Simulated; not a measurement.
# Li2Zn2, PBE: a self-consistent calculation at fixed positions

Program: an electronic-structure code (development build), plane waves with its own PAW datasets. The cell is strained, with displaced atoms. It was generated, and needn't be a real material.

## Input

Lengths are in Å, energies in eV and positions fractional. Keys for the starting density, mixing and convergence are left out.

```yaml
crystal:
  lattice:
    - [-0.062488, 3.135798, 3.112231]
    - [3.165108, -0.087827, 3.137571]
    - [3.068275, 3.064305, 0.009005]
  atoms:
    - { symbol: Li, position: [0.987129, 0.998455, 0.0016] }
    - { symbol: Li, position: [0.234454, 0.251285, 0.267009] }
    - { symbol: Zn, position: [0.483785, 0.498361, 0.505712] }
    - { symbol: Zn, position: [0.737003, 0.752384, 0.750971] }
kpoints:
  mp_grid: { grid: [5, 5, 5], shift: [0.5, 0.0, 0.5] }
magnetization:
  spin_polarized: false
scf:
  occupations: { method: fermi_dirac }
  lower_state_search: "off"
hamiltonian:
  pseudopotentials: { kind: paw }
  xc: pbe
basis:
  ecutwfc: 420
```

## Result

- Free energy: -7048.2949 eV per cell, -1762.0737 eV per atom (its zero depends on the PAW datasets)
- Energy extrapolated to zero smearing: -7048.2761 eV per cell
- Valence electrons: 30
- k-points at the start of the run: 63
- Spin: not polarised

Electrons near each atom are the smooth valence density's integral over a sphere (radii in Å: Li 1.40, Zn 1.40). The spheres may overlap, only waves up to 11 Å⁻¹ are summed, and the values aren't ionic charges.

| Atom | Electrons |
|---|---|
| Li 1 | 2.74 |
| Li 2 | 2.74 |
| Zn 3 | 11.16 |
| Zn 4 | 11.16 |

Long-wave Fourier components of the smooth valence density, as the integral over the cell of the density times exp(-iG·r), in electrons:

| h k l | d, Å | Re | Im |
|---|---|---|---|
| 0 1 0 | 3.703 | -7.15 | 7.20 |
| 1 0 0 | 3.663 | -7.76 | 6.44 |
| 1 1 1 | 3.568 | -6.54 | -7.68 |
| 0 0 1 | 3.554 | -7.31 | 7.46 |
| 0 1 1 | 3.145 | 0.01 | 0.18 |
| 1 0 1 | 3.141 | 0.00 | 0.07 |
| 1 1 0 | 3.120 | -0.04 | 0.40 |
| 1 -1 0 | 2.281 | 17.1 | 1.60 |
| 1 2 1 | 2.227 | 16.9 | 1.01 |
| 0 1 -1 | 2.219 | 16.9 | 0.44 |
| 2 1 1 | 2.208 | 16.6 | 2.56 |
| 1 0 -1 | 2.203 | 16.7 | 2.00 |
| 1 1 2 | 2.168 | 16.6 | 0.56 |
| 0 2 1 | 1.928 | -4.73 | -4.59 |

This state isn't known to be the ground state.
